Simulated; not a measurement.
# Co2F4, a composed functional: a self-consistent calculation at fixed positions

Program: an electronic-structure code (development build), plane waves with its own PAW datasets. The cell is a known structure type with other elements put in, at an estimated volume. It was generated, and needn't be a real material.

## Input

Lengths are in Å, energies in eV and positions fractional. Keys for the starting density, mixing and convergence are left out.

```yaml
crystal:
  lattice:
    - [4.858041, 0.0, 0.0]
    - [0.0, 4.858041, 0.0]
    - [0.0, 0.0, 3.322014]
  atoms:
    - { symbol: Co, position: [0.0, 0.0, 0.0], spin: 3.0 }
    - { symbol: Co, position: [0.5, 0.5, 0.5], spin: -3.0 }
    - { symbol: F, position: [0.31, 0.31, 0.0] }
    - { symbol: F, position: [0.19, 0.81, 0.5] }
    - { symbol: F, position: [0.69, 0.69, 0.0] }
    - { symbol: F, position: [0.81, 0.19, 0.5] }
kpoints:
  mp_grid: { grid: [4, 4, 5], shift: [0, 0, 0] }
magnetization:
  spin_polarized: true
scf:
  occupations: { method: fermi_dirac }
hamiltonian:
  pseudopotentials: { kind: paw }
  xc:
    exchange: hjs_pbesol
    correlation: pbesol
    exx: { coeff: 0.321, omega: 0.193 }
basis:
  ecutwfc: 420
```

## Result

- Free energy: -13422.8514 eV per cell, -2237.1419 eV per atom (its zero depends on the PAW datasets)
- Energy extrapolated to zero smearing: -13422.8514 eV per cell
- Valence electrons: 62
- k-points at the start of the run: 21
- Spin: collinear
- Total spin moment of the cell: about 0.0 μB

Electrons near each atom are the smooth valence density's integral over a sphere (radii in Å: Co 1.39, F 0.96). The spheres may overlap, only waves up to 11 Å⁻¹ are summed, and the values aren't ionic charges. The spin moments are the program's own, from other spheres that don't overlap.

| Atom | Electrons | Spin moment, μB |
|---|---|---|
| Co 1 | 16.00 | 2.71 |
| Co 2 | 16.00 | -2.71 |
| F 3 | 6.76 | -0.02 |
| F 4 | 6.76 | 0.02 |
| F 5 | 6.76 | -0.02 |
| F 6 | 6.76 | 0.02 |

Long-wave Fourier components of the smooth valence density, as its integral over the cell times exp(-iG·r), in electrons:

| h k l | d, Å | Re | Im |
|---|---|---|---|
| 1 1 0 | 3.435 | 29.4 | 0.00 |
| 1 -1 0 | 3.435 | 29.4 | 0.00 |
| 0 1 1 | 2.742 | 15.9 | 0.00 |
| 0 1 -1 | 2.742 | 15.9 | 0.00 |
| 1 0 1 | 2.742 | 15.9 | 0.00 |
| 1 0 -1 | 2.742 | 15.9 | 0.00 |
| 0 2 0 | 2.429 | 8.18 | 0.00 |
| 2 0 0 | 2.429 | 8.18 | 0.00 |
| 1 1 1 | 2.388 | -16.4 | 0.00 |
| 1 1 -1 | 2.388 | -16.4 | 0.00 |
| 1 -1 1 | 2.388 | 16.4 | 0.00 |
| 1 -1 -1 | 2.388 | 16.4 | 0.00 |
| 1 2 0 | 2.173 | 11.1 | 0.00 |
| 1 -2 0 | 2.173 | -11.1 | 0.00 |

This state isn't known to be the ground state.
